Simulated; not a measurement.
# TiNaS2, HSE06: a self-consistent calculation at fixed positions

Program: an electronic-structure code (development build), plane waves with its own PAW datasets. The cell matches entry 1538532 of the Crystallography Open Database, at 0.977 times its volume per atom.

## Input

Lengths are in Å, energies in eV and positions fractional. Keys for the starting density, mixing and convergence are left out.

```yaml
crystal:
  lattice:
    - [1.721214, 2.981227, 0.0]
    - [-1.721214, 2.981227, 0.0]
    - [-1.721214, 0.993739, 6.807452]
  atoms:
    - { symbol: Ti, position: [0.0, 0.0, 0.0] }
    - { symbol: Na, position: [0.5, 0.0, 0.5] }
    - { symbol: S, position: [0.274, 0.452, 0.822] }
    - { symbol: S, position: [0.726, 0.548, 0.178] }
kpoints:
  mp_grid: { grid: [4, 4, 2], shift: [0, 0, 0] }
magnetization:
  spin_polarized: false
scf:
  occupations: { method: fermi_dirac }
hamiltonian:
  pseudopotentials: { kind: paw }
  xc: hse06
basis:
  ecutwfc: 420
```

## Result

The hybrid ran on the mesh above. Its free energy and density were then corrected to a 6×6×3 mesh, by adding the change that a PBE run showed between the two meshes.

- Free energy: -5795.6932 eV per cell, -1448.9233 eV per atom (its zero depends on the PAW datasets)
- Valence electrons: 33
- k-points at the start of the run: 14
- Spin: not polarised

Electrons near each atom are the smooth valence density's integral over a sphere (radii in Å: Ti 1.40, Na 1.40, S 1.32). The spheres may overlap, only waves up to 11 Å⁻¹ are summed, and the values aren't ionic charges.

| Atom | Electrons |
|---|---|
| Ti 1 | 11.49 |
| Na 2 | 8.25 |
| S 3 | 5.65 |
| S 4 | 5.65 |

Long-wave Fourier components of the smooth valence density, as its integral over the cell times exp(-iG·r), in electrons:

| h k l | d, Å | Re | Im |
|---|---|---|---|
| 0 0 1 | 6.808 | 6.94 | 0.00 |
| 0 0 2 | 3.404 | 10.8 | 0.00 |
| 0 1 1 | 2.950 | -0.23 | 0.00 |
| 1 0 0 | 2.950 | -0.23 | 0.00 |
| 1 1 0 | 2.950 | -0.23 | 0.00 |
| 0 1 0 | 2.862 | 8.79 | 0.00 |
| 1 0 -1 | 2.862 | 8.79 | 0.00 |
| 1 1 1 | 2.862 | 8.79 | 0.00 |
| 0 1 2 | 2.575 | 15.8 | 0.00 |
| 1 0 1 | 2.575 | 15.8 | 0.00 |
| 1 1 -1 | 2.575 | 15.8 | 0.00 |
| 0 1 -1 | 2.408 | -2.32 | 0.00 |
| 1 1 2 | 2.408 | -2.32 | 0.00 |
| 1 0 -2 | 2.408 | -2.32 | 0.00 |

This state isn't known to be the ground state.
